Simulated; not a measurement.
# RbBH4, a composed functional: a self-consistent calculation at fixed positions

Program: an electronic-structure code (development build), plane waves with its own PAW datasets. The cell is strained, with displaced atoms. It was generated, and needn't be a real material.

## Input

Lengths are in Å, energies in eV and positions fractional. Keys for the starting density, mixing and convergence are left out.

```yaml
crystal:
  lattice:
    - [2.547093, 2.513459, 0.003735]
    - [2.57098, -2.538433, 0.10538]
    - [-0.079476, 0.077403, -3.863419]
  atoms:
    - { symbol: Rb, position: [0.994546, 0.001475, 0.004635] }
    - { symbol: B, position: [0.502915, 0.492901, 0.496511] }
    - { symbol: H, position: [0.506705, 0.252068, 0.675536] }
    - { symbol: H, position: [0.501505, 0.737068, 0.679068] }
    - { symbol: H, position: [0.258311, 0.506339, 0.329553] }
    - { symbol: H, position: [0.749429, 0.496481, 0.327546] }
kpoints:
  mp_grid: { grid: [3, 3, 3], shift: [0, 0, 0] }
magnetization:
  spin_polarized: false
scf:
  occupations: { method: methfessel_paxton, width: 0.108 }
hamiltonian:
  pseudopotentials: { kind: paw }
  xc:
    exchange: pbe
    correlation: pbe
    exx: [{ coeff: 0.231, omega: 0.843 }, { coeff: 0.094 }]
basis:
  ecutwfc: 420
```

## Result

The hybrid ran on the mesh above. Its free energy and density were then corrected to a 5×5×5 mesh, by adding the change that a PBE run showed between the two meshes.

- Free energy: -3489.1146 eV per cell, -581.5191 eV per atom (its zero depends on the PAW datasets)
- Valence electrons: 16
- k-points at the start of the run: 14
- Spin: not polarised

Electrons near each atom are the smooth valence density's integral over a sphere (radii in Å: Rb 1.40, B 1.15, H 0.66). The spheres may overlap, only waves up to 11 Å⁻¹ are summed, and the values aren't ionic charges.

| Atom | Electrons |
|---|---|
| Rb 1 | 7.58 |
| B 2 | 4.20 |
| H 3 | 0.86 |
| H 4 | 0.91 |
| H 5 | 0.91 |
| H 6 | 0.91 |

Long-wave Fourier components of the smooth valence density, as its integral over the cell times exp(-iG·r), in electrons:

| h k l | d, Å | Re | Im |
|---|---|---|---|
| 0 0 1 | 3.858 | 1.85 | -0.17 |
| 0 1 0 | 3.608 | 1.50 | -0.11 |
| 1 0 0 | 3.578 | 1.51 | 0.25 |
| 0 1 -1 | 2.715 | 5.61 | -1.05 |
| 1 0 -1 | 2.625 | 5.27 | 1.32 |
| 1 0 1 | 2.623 | 5.22 | -1.15 |
| 0 1 1 | 2.562 | 5.07 | 1.06 |
| 1 1 0 | 2.557 | 4.65 | 0.10 |
| 1 -1 0 | 2.524 | 4.42 | 0.08 |
| 1 1 -1 | 2.174 | 1.53 | 0.11 |
| 1 -1 1 | 2.152 | 1.54 | 0.09 |
| 1 1 1 | 2.092 | 1.43 | -0.05 |
| 1 -1 -1 | 2.075 | 1.44 | 0.18 |
| 0 0 2 | 1.929 | 1.09 | -0.03 |

This state isn't known to be the ground state.
